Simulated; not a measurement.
# Cd4Ni4Eu4, r2SCAN: a self-consistent calculation at fixed positions

Program: an electronic-structure code (development build), plane waves with its own PAW datasets. The cell is a known structure type with other elements put in, at an estimated volume. It was generated, and needn't be a real material.

## Input

Lengths are in Å, energies in eV and positions fractional. Keys for the starting density, mixing and convergence are left out.

```yaml
crystal:
  lattice:
    - [7.41776372, 0.0, 0.0]
    - [0.0, 4.37368645, 0.0]
    - [0.0, 0.0, 8.5892507]
  atoms:
    - { symbol: Cd, position: [0.14035, 0.25, 0.06277] }
    - { symbol: Cd, position: [0.35965, 0.75, 0.56277] }
    - { symbol: Cd, position: [0.64035, 0.25, 0.43723] }
    - { symbol: Cd, position: [0.85965, 0.75, 0.93723] }
    - { symbol: Ni, position: [0.2651, 0.25, 0.37271] }
    - { symbol: Ni, position: [0.2349, 0.75, 0.87271] }
    - { symbol: Ni, position: [0.7651, 0.25, 0.12729] }
    - { symbol: Ni, position: [0.7349, 0.75, 0.62729] }
    - { symbol: Eu, position: [0.033, 0.25, 0.68027] }
    - { symbol: Eu, position: [0.467, 0.75, 0.18027] }
    - { symbol: Eu, position: [0.533, 0.25, 0.81973] }
    - { symbol: Eu, position: [0.967, 0.75, 0.31973] }
kpoints:
  mp_grid: { grid: [3, 4, 2], shift: [0.5, 0.0, 0.0] }
magnetization:
  spin_polarized: false
scf:
  occupations: { method: fermi_dirac }
  lower_state_search: standard
hamiltonian:
  pseudopotentials: { kind: paw }
  xc: r2scan
basis:
  ecutwfc: 500
```

## Result

- Free energy: -91547.5416 eV per cell, -7628.9618 eV per atom (its zero depends on the PAW datasets)
- Energy extrapolated to zero smearing: -91547.2505 eV per cell
- Valence electrons: 220
- k-points at the start of the run: 12
- Spin: not polarised

Electrons near each atom are the smooth valence density's integral over a sphere (radii in Å: Cd 1.40, Ni 1.38, Eu 1.40). The spheres may overlap, only waves up to 11 Å⁻¹ are summed, and the values aren't ionic charges.

| Atom | Electrons |
|---|---|
| Cd 1 | 18.79 |
| Cd 2 | 18.79 |
| Cd 3 | 18.79 |
| Cd 4 | 18.79 |
| Ni 5 | 17.40 |
| Ni 6 | 17.40 |
| Ni 7 | 17.40 |
| Ni 8 | 17.40 |
| Eu 9 | 14.68 |
| Eu 10 | 14.68 |
| Eu 11 | 14.68 |
| Eu 12 | 14.68 |

Long-wave Fourier components of the smooth valence density, as its integral over the cell times exp(-iG·r), in electrons:

| h k l | d, Å | Re | Im |
|---|---|---|---|
| 1 0 1 | 5.614 | 22.6 | 0.00 |
| 1 0 -1 | 5.614 | 22.6 | 0.00 |
| 0 0 2 | 4.295 | 12.3 | 0.00 |
| 0 1 1 | 3.897 | -25.4 | 0.00 |
| 0 1 -1 | 3.897 | 25.4 | 0.00 |
| 1 0 2 | 3.717 | 18.9 | 0.00 |
| 1 0 -2 | 3.717 | -18.9 | 0.00 |
| 2 0 0 | 3.709 | -29.2 | 0.00 |
| 1 1 1 | 3.450 | 2.17 | 0.00 |
| 1 1 -1 | 3.450 | 2.17 | 0.00 |
| 1 -1 1 | 3.450 | -2.17 | 0.00 |
| 1 -1 -1 | 3.450 | -2.17 | 0.00 |
| 2 0 1 | 3.405 | 1.25 | 0.00 |
| 2 0 -1 | 3.405 | -1.25 | 0.00 |

This state isn't known to be the ground state.
